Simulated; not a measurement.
# S8Na12Au3I, r2SCAN: a self-consistent calculation at fixed positions

Program: an electronic-structure code (development build), plane waves with its own PAW datasets. The cell is a crystal's, with a point defect. It was generated, and needn't be a real material.

## Input

Lengths are in Å, energies in eV and positions fractional. Keys for the starting density, mixing and convergence are left out.

```yaml
crystal:
  lattice:
    - [4.020753, 2.284039, 5.795466]
    - [-3.95672, 2.252871, 5.763891]
    - [-4.010705, -11.581109, 5.852292]
  atoms:
    - { symbol: S, position: [0.226976, 0.144414, 0.078491] }
    - { symbol: S, position: [0.662948, 0.136117, 0.569759] }
    - { symbol: S, position: [0.477208, 0.430663, 0.154342] }
    - { symbol: S, position: [0.065764, 0.329276, 0.669835] }
    - { symbol: S, position: [0.245622, 0.891778, 0.440572] }
    - { symbol: S, position: [0.753928, 0.852656, 0.90965] }
    - { symbol: S, position: [0.960665, 0.677395, 0.332963] }
    - { symbol: S, position: [0.444902, 0.635639, 0.83823] }
    - { symbol: Na, position: [0.11946, 0.48461, 0.136785] }
    - { symbol: Na, position: [0.601988, 0.523167, 0.625677] }
    - { symbol: Na, position: [0.466081, 0.019405, 0.243296] }
    - { symbol: Na, position: [0.051989, 0.934969, 0.776789] }
    - { symbol: Na, position: [0.025481, 0.252884, 0.470737] }
    - { symbol: Na, position: [0.477065, 0.285008, 0.985963] }
    - { symbol: Na, position: [0.419515, 0.532787, 0.366812] }
    - { symbol: Na, position: [0.909477, 0.444675, 0.878876] }
    - { symbol: Na, position: [0.03917, 0.010642, 0.225697] }
    - { symbol: Na, position: [0.507902, 0.999883, 0.738585] }
    - { symbol: Na, position: [0.437748, 0.751157, 0.028166] }
    - { symbol: Na, position: [0.962248, 0.752183, 0.519559] }
    - { symbol: Au, position: [0.97711, 0.996382, 0.003429] }
    - { symbol: I, position: [0.463801, 0.98195, 0.469844] }
    - { symbol: Au, position: [0.735178, 0.491594, 0.258797] }
    - { symbol: Au, position: [0.261331, 0.511292, 0.777149] }
kpoints:
  mp_grid: { grid: [3, 3, 2], shift: [0.0, 0.0, 0.5] }
magnetization:
  spin_polarized: false
scf:
  occupations: { method: methfessel_paxton, width: 0.0363 }
  lower_state_search: "off"
hamiltonian:
  pseudopotentials: { kind: paw }
  xc: r2scan
total_charge: 2
basis:
  ecutwfc: 500
```

## Result

- Free energy: -72151.1228 eV per cell, -3006.2968 eV per atom (its zero depends on the PAW datasets)
- Energy extrapolated to zero smearing: -72151.1231 eV per cell
- Valence electrons: 228
- k-points at the start of the run: 9
- Spin: not polarised

Electrons near each atom are the smooth valence density's integral over a sphere (radii in Å: S 1.32, Na 1.40, Au 1.40, I 1.40). The spheres may overlap, only waves up to 11 Å⁻¹ are summed, and the values aren't ionic charges.

| Atom | Electrons |
|---|---|
| S 1 | 5.25 |
| S 2 | 5.12 |
| S 3 | 5.25 |
| S 4 | 5.09 |
| S 5 | 5.74 |
| S 6 | 5.11 |
| S 7 | 5.10 |
| S 8 | 5.48 |
| Na 9 | 8.30 |
| Na 10 | 8.13 |
| Na 11 | 8.30 |
| Na 12 | 8.23 |
| Na 13 | 8.24 |
| Na 14 | 8.28 |
| Na 15 | 8.20 |
| Na 16 | 8.16 |
| Na 17 | 8.23 |
| Na 18 | 8.28 |
| Na 19 | 8.32 |
| Na 20 | 8.21 |
| Au 21 | 17.63 |
| I 22 | 15.44 |
| Au 23 | 17.67 |
| Au 24 | 17.93 |

Long-wave Fourier components of the smooth valence density, as its integral over the cell times exp(-iG·r), in electrons:

| h k l | d, Å | Re | Im |
|---|---|---|---|
| 0 0 1 | 12.910 | 7.23 | -5.00 |
| 1 0 0 | 6.595 | -3.17 | -14.7 |
| 0 1 1 | 6.546 | -5.55 | -5.40 |
| 0 0 2 | 6.455 | -1.77 | 9.98 |
| 1 0 -1 | 6.442 | 1.49 | -7.28 |
| 0 1 0 | 6.374 | -3.13 | 4.62 |
| 1 1 0 | 6.180 | 8.27 | -6.79 |
| 1 1 1 | 5.794 | -4.37 | 11.1 |
| 1 0 1 | 5.433 | 23.9 | -3.55 |
| 0 1 2 | 5.419 | 27.5 | -4.18 |
| 1 1 -1 | 5.378 | 43.6 | 10.2 |
| 1 0 -2 | 5.184 | 5.24 | 1.65 |
| 0 1 -1 | 5.137 | 1.80 | -2.30 |
| 1 1 2 | 4.693 | 0.79 | 1.29 |

This state isn't known to be the ground state.
